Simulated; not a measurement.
# S4Fe2K2, r2SCAN: a self-consistent calculation at fixed positions

Program: an electronic-structure code (development build), plane waves with its own PAW datasets. The cell matches entry 1527168 of the Crystallography Open Database, at 0.969 times its volume per atom.

## Input

Lengths are in Å, energies in eV and positions fractional. Keys for the starting density, mixing and convergence are left out.

```yaml
crystal:
  lattice:
    - [3.48768057, 5.58028891, 0.0]
    - [3.48768057, -5.58028891, 0.0]
    - [2.04461192, 0.0, -4.93613162]
  atoms:
    - { symbol: S, position: [0.306, 0.084, 0.9] }
    - { symbol: S, position: [0.916, 0.694, 0.6] }
    - { symbol: S, position: [0.694, 0.916, 0.1] }
    - { symbol: S, position: [0.084, 0.306, 0.4] }
    - { symbol: Fe, position: [0.992, 0.008, 0.75] }
    - { symbol: Fe, position: [0.008, 0.992, 0.25] }
    - { symbol: K, position: [0.355, 0.645, 0.75] }
    - { symbol: K, position: [0.645, 0.355, 0.25] }
kpoints:
  mp_grid: { grid: [3, 3, 4], shift: [0.5, 0.5, 0.5] }
magnetization:
  spin_polarized: true
scf:
  occupations: { method: fermi_dirac }
hamiltonian:
  pseudopotentials: { kind: paw }
  xc: r2scan
basis:
  ecutwfc: 500
```

## Result

- Free energy: -15688.2644 eV per cell, -1961.0331 eV per atom (its zero depends on the PAW datasets)
- Energy extrapolated to zero smearing: -15688.2639 eV per cell
- Valence electrons: 74
- k-points at the start of the run: 18 (the crystal's symmetry wasn't imposed)
- Spin: collinear
- Total spin moment of the cell: about 0.0 μB

Electrons near each atom are the smooth valence density's integral over a sphere (radii in Å: S 1.32, Fe 1.40, K 1.40). The spheres may overlap, only waves up to 11 Å⁻¹ are summed, and the values aren't ionic charges. The spin moments are the program's own, from other spheres that don't overlap.

| Atom | Electrons | Spin moment, μB |
|---|---|---|
| S 1 | 5.45 | 0.01 |
| S 2 | 5.45 | 0.01 |
| S 3 | 5.45 | -0.01 |
| S 4 | 5.45 | -0.01 |
| Fe 5 | 15.96 | -3.15 |
| Fe 6 | 15.96 | 3.15 |
| K 7 | 7.82 | 0.00 |
| K 8 | 7.82 | 0.00 |

Long-wave Fourier components of the smooth valence density, as its integral over the cell times exp(-iG·r), in electrons:

| h k l | d, Å | Re | Im |
|---|---|---|---|
| 0 1 0 | 5.581 | 24.5 | 0.00 |
| 1 0 0 | 5.581 | 24.5 | 0.00 |
| 1 -1 0 | 5.580 | 28.0 | 0.00 |
| 0 1 1 | 4.513 | -2.92 | 0.00 |
| 1 0 1 | 4.513 | 2.92 | 0.00 |
| 1 -1 1 | 3.697 | -5.72 | 0.00 |
| 1 -1 -1 | 3.697 | 5.72 | 0.00 |
| 1 1 0 | 3.222 | 25.2 | 0.00 |
| 1 -2 0 | 3.222 | 30.9 | 0.00 |
| 2 -1 0 | 3.222 | 30.9 | 0.00 |
| 0 1 -1 | 3.207 | 14.6 | 0.00 |
| 1 0 -1 | 3.207 | -14.6 | 0.00 |
| 1 -2 -1 | 2.971 | 4.49 | 0.00 |
| 2 -1 1 | 2.971 | -4.49 | 0.00 |

This state isn't known to be the ground state.
